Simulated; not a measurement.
# SmIn, PBE +U: a self-consistent calculation at fixed positions

Program: an electronic-structure code (development build), plane waves with its own PAW datasets. The cell is a known structure type with other elements put in, then strained and with its atoms displaced. It was generated, and needn't be a real material.

## Input

Lengths are in Å, energies in eV and positions fractional. Keys for the starting density, mixing and convergence are left out.

```yaml
crystal:
  lattice:
    - [0.002668, 3.186657, 3.203606]
    - [3.235236, -0.024615, 3.230889]
    - [3.224161, 3.202865, -0.01354]
  atoms:
    - { symbol: Sm, position: [0.046337, 0.010027, 0.978415] }
    - { symbol: In, position: [0.524422, 0.499968, 0.544264] }
kpoints:
  mp_grid: { grid: [5, 5, 5], shift: [0.5, 0.0, 0.5] }
magnetization:
  spin_polarized: true
scf:
  occupations: { method: fermi_dirac, width: 0.0355 }
hamiltonian:
  pseudopotentials: { kind: paw }
  xc: pbe
  hubbard:
    projectors: all-electron-ortho-atomic
    sites: [{ species: Sm, l: f, u: 5.49, j: 0.97 }]
basis:
  ecutwfc: 420
```

## Result

- Free energy: -13841.9316 eV per cell, -6920.9658 eV per atom (its zero depends on the PAW datasets)
- Energy extrapolated to zero smearing: -13841.9268 eV per cell
- Valence electrons: 29
- k-points at the start of the run: 63
- Spin: collinear
- Total spin moment of the cell: about 6.5 μB

Electrons near each atom are the smooth valence density's integral over a sphere (radii in Å: Sm 1.40, In 1.40). The spheres may overlap, only waves up to 11 Å⁻¹ are summed, and the values aren't ionic charges. The spin moments are the program's own, from other spheres that don't overlap.

| Atom | Electrons | Spin moment, μB |
|---|---|---|
| Sm 1 | 13.81 | 5.88 |
| In 2 | 11.51 | 0.10 |

Eigenvalues of the Hubbard occupation matrices (spin up; spin down):

- Sm 1 4f: 0.00 0.96 0.96 0.96 0.99 0.99 0.99; 0.00 0.00 0.00 0.00 0.00 0.00 0.00

Long-wave Fourier components of the smooth valence density, as its integral over the cell times exp(-iG·r), in electrons:

| h k l | d, Å | Re | Im |
|---|---|---|---|
| 0 1 0 | 3.742 | 1.55 | -0.67 |
| 0 0 1 | 3.725 | 1.82 | 3.89 |
| 1 1 1 | 3.704 | 2.13 | 1.46 |
| 1 0 0 | 3.700 | 1.22 | -1.64 |
| 0 1 1 | 3.228 | 17.0 | -1.54 |
| 1 1 0 | 3.224 | 16.6 | -4.44 |
| 1 0 1 | 3.207 | 16.4 | -4.78 |
| 0 1 -1 | 2.288 | 11.8 | 0.26 |
| 1 2 1 | 2.286 | 11.4 | -4.17 |
| 1 -1 0 | 2.278 | 11.9 | -2.33 |
| 1 0 -1 | 2.276 | 11.5 | -1.98 |
| 1 1 2 | 2.272 | 10.7 | -4.19 |
| 2 1 1 | 2.259 | 10.3 | -6.21 |
| 1 2 0 | 1.953 | 0.15 | -1.36 |

A later search on this cell and these settings reached a lower state, so the state above isn't the ground state. An open f shell has many self-consistent states, and a run often ends in a higher one.
